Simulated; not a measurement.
# Mg4Sn3Sr4, PBE: a self-consistent calculation at fixed positions

Program: an electronic-structure code (development build), plane waves with its own PAW datasets. The cell is a crystal's, with a point defect. It was generated, and needn't be a real material.

## Input

Lengths are in Å, energies in eV and positions fractional. Keys for the starting density, mixing and convergence are left out.

```yaml
crystal:
  lattice:
    - [8.367829, 0.036992, -0.029844]
    - [0.02225, 4.982649, -0.014742]
    - [-0.031924, -0.026218, 8.956256]
  atoms:
    - { symbol: Mg, position: [0.653494, 0.260485, 0.076303] }
    - { symbol: Mg, position: [0.841947, 0.764166, 0.557108] }
    - { symbol: Mg, position: [0.160878, 0.250708, 0.444798] }
    - { symbol: Mg, position: [0.338119, 0.754647, 0.945788] }
    - { symbol: Sn, position: [0.271968, 0.253788, 0.117612] }
    - { symbol: Sn, position: [0.227416, 0.753939, 0.595341] }
    - { symbol: Sn, position: [0.769901, 0.262471, 0.386423] }
    - { symbol: Sr, position: [0.515952, 0.246694, 0.676536] }
    - { symbol: Sr, position: [0.982338, 0.776387, 0.179795] }
    - { symbol: Sr, position: [0.011463, 0.24982, 0.81958] }
    - { symbol: Sr, position: [0.491645, 0.737805, 0.305883] }
kpoints:
  mp_grid: { grid: [2, 4, 2], shift: [0.5, 0.0, 0.0] }
magnetization:
  spin_polarized: false
scf:
  occupations: { method: fermi_dirac }
  lower_state_search: "off"
hamiltonian:
  pseudopotentials: { kind: paw }
  xc: pbe
basis:
  ecutwfc: 420
```

## Result

- Free energy: -39948.7136 eV per cell, -3631.7012 eV per atom (its zero depends on the PAW datasets)
- Energy extrapolated to zero smearing: -39948.6285 eV per cell
- Valence electrons: 122
- k-points at the start of the run: 8
- Spin: not polarised

Electrons near each atom are the smooth valence density's integral over a sphere (radii in Å: Mg 1.40, Sn 1.40, Sr 1.40). The spheres may overlap, only waves up to 11 Å⁻¹ are summed, and the values aren't ionic charges.

| Atom | Electrons |
|---|---|
| Mg 1 | 8.81 |
| Mg 2 | 8.82 |
| Mg 3 | 8.86 |
| Mg 4 | 8.80 |
| Sn 5 | 12.30 |
| Sn 6 | 12.30 |
| Sn 7 | 12.31 |
| Sr 8 | 7.99 |
| Sr 9 | 8.00 |
| Sr 10 | 7.98 |
| Sr 11 | 8.03 |

Long-wave Fourier components of the smooth valence density, as its integral over the cell times exp(-iG·r), in electrons:

| h k l | d, Å | Re | Im |
|---|---|---|---|
| 0 0 1 | 8.956 | -10.9 | -11.5 |
| 1 0 0 | 8.367 | 1.43 | -12.3 |
| 1 0 -1 | 6.136 | -16.4 | -11.1 |
| 1 0 1 | 6.093 | -1.45 | -6.25 |
| 0 1 0 | 4.982 | 0.32 | -11.4 |
| 0 0 2 | 4.478 | 12.7 | -12.8 |
| 0 1 -1 | 4.365 | 8.65 | -8.58 |
| 0 1 1 | 4.343 | -8.87 | -6.37 |
| 1 1 0 | 4.298 | 12.1 | 1.19 |
| 1 -1 0 | 4.264 | -8.12 | -2.53 |
| 2 0 0 | 4.184 | -18.6 | 2.09 |
| 1 0 -2 | 3.960 | 11.2 | -8.04 |
| 1 0 2 | 3.937 | -7.74 | -1.96 |
| 1 1 -1 | 3.888 | 1.68 | -3.97 |

This state isn't known to be the ground state.
